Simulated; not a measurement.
# FCl, r2SCAN: a self-consistent calculation at fixed positions

Program: an electronic-structure code (development build), plane waves with its own PAW datasets. The cell is a known structure type with other elements put in, at an estimated volume. It was generated, and needn't be a real material.

## Input

Lengths are in Å, energies in eV and positions fractional. Keys for the starting density, mixing and convergence are left out.

```yaml
crystal:
  lattice:
    - [0.0, 2.622105, 2.622105]
    - [2.622105, 0.0, 2.622105]
    - [2.622105, 2.622105, 0.0]
  atoms:
    - { symbol: F, position: [0.0, 0.0, 0.0] }
    - { symbol: Cl, position: [0.5, 0.5, 0.5] }
kpoints:
  mp_grid: { grid: [6, 6, 6], shift: [0.0, 0.0, 0.0] }
magnetization:
  spin_polarized: false
scf:
  occupations: { method: cold, width: 0.0132 }
  lower_state_search: "off"
hamiltonian:
  pseudopotentials: { kind: paw }
  xc: r2scan
basis:
  ecutwfc: 500
```

## Result

- Free energy: -1888.9594 eV per cell, -944.4797 eV per atom (its zero depends on the PAW datasets)
- Energy extrapolated to zero smearing: -1888.9593 eV per cell
- Valence electrons: 14
- k-points at the start of the run: 16
- Spin: not polarised

Electrons near each atom are the smooth valence density's integral over a sphere (radii in Å: F 0.96, Cl 1.28). The spheres may overlap, only waves up to 11 Å⁻¹ are summed, and the values aren't ionic charges.

| Atom | Electrons |
|---|---|
| F 1 | 6.42 |
| Cl 2 | 5.73 |

Long-wave Fourier components of the smooth valence density, as its integral over the cell times exp(-iG·r), in electrons:

| h k l | d, Å | Re | Im |
|---|---|---|---|
| 0 0 1 | 3.028 | 2.03 | 0.00 |
| 0 1 0 | 3.028 | 2.03 | 0.00 |
| 1 0 0 | 3.028 | 2.03 | 0.00 |
| 1 1 1 | 3.028 | 2.03 | 0.00 |
| 0 1 1 | 2.622 | 7.61 | 0.00 |
| 1 0 1 | 2.622 | 7.61 | 0.00 |
| 1 1 0 | 2.622 | 7.61 | 0.00 |
| 0 1 -1 | 1.854 | 4.58 | 0.00 |
| 1 0 -1 | 1.854 | 4.58 | 0.00 |
| 1 1 2 | 1.854 | 4.58 | 0.00 |
| 1 2 1 | 1.854 | 4.58 | 0.00 |
| 1 -1 0 | 1.854 | 4.58 | 0.00 |
| 2 1 1 | 1.854 | 4.58 | 0.00 |
| 0 1 2 | 1.581 | 2.41 | 0.00 |

This state isn't known to be the ground state.
